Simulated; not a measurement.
# Ni2Pb8V2, PBE: a self-consistent calculation at fixed positions

Program: an electronic-structure code (development build), plane waves with its own PAW datasets. The cell is a known structure type with other elements put in, then strained and with its atoms displaced. It was generated, and needn't be a real material.

## Input

Lengths are in Å, energies in eV and positions fractional. Keys for the starting density, mixing and convergence are left out.

```yaml
crystal:
  lattice:
    - [4.45914, -0.045013, 0.027372]
    - [2.314201, -8.578867, -0.022157]
    - [-0.045364, -0.031596, -7.566055]
  atoms:
    - { symbol: Ni, position: [0.754604, 0.479472, 0.775533] }
    - { symbol: Ni, position: [0.195731, 0.564362, 0.264946] }
    - { symbol: Pb, position: [0.981441, 0.109128, 0.74055] }
    - { symbol: Pb, position: [0.114688, 0.858621, 0.268829] }
    - { symbol: Pb, position: [0.444202, 0.013332, 0.968005] }
    - { symbol: Pb, position: [0.509252, 0.003932, 0.477894] }
    - { symbol: V, position: [0.12267, 0.791507, 0.76564] }
    - { symbol: V, position: [0.890123, 0.213847, 0.22732] }
    - { symbol: Pb, position: [0.2856, 0.369958, 0.99357] }
    - { symbol: Pb, position: [0.653978, 0.643124, 0.456412] }
    - { symbol: Pb, position: [0.65978, 0.646619, 0.050248] }
    - { symbol: Pb, position: [0.251929, 0.378468, 0.518579] }
kpoints:
  mp_grid: { grid: [4, 2, 3], shift: [0.5, 0.5, 0.5] }
magnetization:
  spin_polarized: false
scf:
  occupations: { method: fermi_dirac }
  lower_state_search: "off"
hamiltonian:
  pseudopotentials: { kind: paw }
  xc: pbe
basis:
  ecutwfc: 420
```

## Result

- Free energy: -112745.8969 eV per cell, -9395.4914 eV per atom (its zero depends on the PAW datasets)
- Energy extrapolated to zero smearing: -112745.5675 eV per cell
- Valence electrons: 174
- k-points at the start of the run: 12
- Spin: not polarised

Electrons near each atom are the smooth valence density's integral over a sphere (radii in Å: Ni 1.38, Pb 1.40, V 1.40). The spheres may overlap, only waves up to 11 Å⁻¹ are summed, and the values aren't ionic charges.

| Atom | Electrons |
|---|---|
| Ni 1 | 17.39 |
| Ni 2 | 17.76 |
| Pb 3 | 12.21 |
| Pb 4 | 12.19 |
| Pb 5 | 12.17 |
| Pb 6 | 12.11 |
| V 7 | 11.67 |
| V 8 | 11.62 |
| Pb 9 | 12.08 |
| Pb 10 | 12.15 |
| Pb 11 | 12.14 |
| Pb 12 | 12.08 |

Long-wave Fourier components of the smooth valence density, as its integral over the cell times exp(-iG·r), in electrons:

| h k l | d, Å | Re | Im |
|---|---|---|---|
| 0 1 0 | 8.555 | -17.5 | 6.93 |
| 0 0 1 | 7.565 | 1.59 | -4.51 |
| 0 1 1 | 5.691 | 8.29 | 1.35 |
| 0 1 -1 | 5.643 | -11.1 | -7.62 |
| 1 1 0 | 4.335 | -0.83 | -9.85 |
| 1 0 0 | 4.293 | 5.48 | -11.1 |
| 0 2 0 | 4.277 | 22.6 | -8.26 |
| 0 0 2 | 3.783 | -15.0 | 11.9 |
| 1 1 -1 | 3.777 | -18.4 | -6.18 |
| 1 0 -1 | 3.756 | 15.7 | 1.65 |
| 1 1 1 | 3.746 | 21.4 | -5.65 |
| 0 2 1 | 3.737 | -14.1 | 9.95 |
| 1 0 1 | 3.712 | -17.6 | 0.79 |
| 0 2 -1 | 3.710 | 9.93 | -9.51 |

This state isn't known to be the ground state.
